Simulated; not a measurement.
# Tm3Eu, PBE: a self-consistent calculation at fixed positions

Program: an electronic-structure code (development build), plane waves with its own PAW datasets. The cell is a crystal's, with a point defect. It was generated, and needn't be a real material.

## Input

Lengths are in Å, energies in eV and positions fractional. Keys for the starting density, mixing and convergence are left out.

```yaml
crystal:
  lattice:
    - [-0.085879, 3.809276, 3.57633]
    - [3.528553, 0.024401, 3.466049]
    - [3.729314, 3.899755, -0.176359]
  atoms:
    - { symbol: Tm, position: [0.000227, 0.997747, 0.995661] }
    - { symbol: Tm, position: [0.488712, 0.502536, 0.49153] }
    - { symbol: Eu, position: [0.268657, 0.254855, 0.238639] }
    - { symbol: Tm, position: [0.756519, 0.754361, 0.766315] }
kpoints:
  mp_grid: { grid: [4, 4, 4], shift: [0.5, 0.5, 0.0] }
magnetization:
  spin_polarized: false
scf:
  occupations: { method: fermi_dirac }
  lower_state_search: "off"
hamiltonian:
  pseudopotentials: { kind: paw }
  xc: pbe
basis:
  ecutwfc: 420
```

## Result

- Free energy: -47493.2598 eV per cell, -11873.3150 eV per atom (its zero depends on the PAW datasets)
- Energy extrapolated to zero smearing: -47492.4497 eV per cell
- Valence electrons: 86
- k-points at the start of the run: 32
- Spin: not polarised

Electrons near each atom are the smooth valence density's integral over a sphere (radii in Å: Tm 1.40, Eu 1.40). The spheres may overlap, only waves up to 11 Å⁻¹ are summed, and the values aren't ionic charges.

| Atom | Electrons |
|---|---|
| Tm 1 | 21.09 |
| Tm 2 | 21.10 |
| Eu 3 | 15.00 |
| Tm 4 | 21.08 |

Long-wave Fourier components of the smooth valence density, as its integral over the cell times exp(-iG·r), in electrons:

| h k l | d, Å | Re | Im |
|---|---|---|---|
| 0 0 1 | 4.460 | 2.88 | 5.61 |
| 1 0 0 | 4.322 | -0.66 | 4.90 |
| 1 1 1 | 4.175 | -2.11 | -7.22 |
| 0 1 0 | 4.141 | 0.13 | 6.75 |
| 1 0 1 | 3.841 | 6.25 | 5.77 |
| 0 1 1 | 3.662 | 6.33 | 3.18 |
| 1 1 0 | 3.601 | 6.34 | 4.00 |
| 1 1 2 | 2.690 | 52.0 | -0.66 |
| 1 0 -1 | 2.674 | 52.4 | -0.87 |
| 0 1 -1 | 2.648 | 52.0 | -0.97 |
| 1 -1 0 | 2.612 | 51.6 | 0.11 |
| 2 1 1 | 2.606 | 50.9 | -1.51 |
| 1 2 1 | 2.473 | 49.1 | -1.55 |
| 1 0 2 | 2.340 | -3.23 | -7.23 |

This state isn't known to be the ground state.
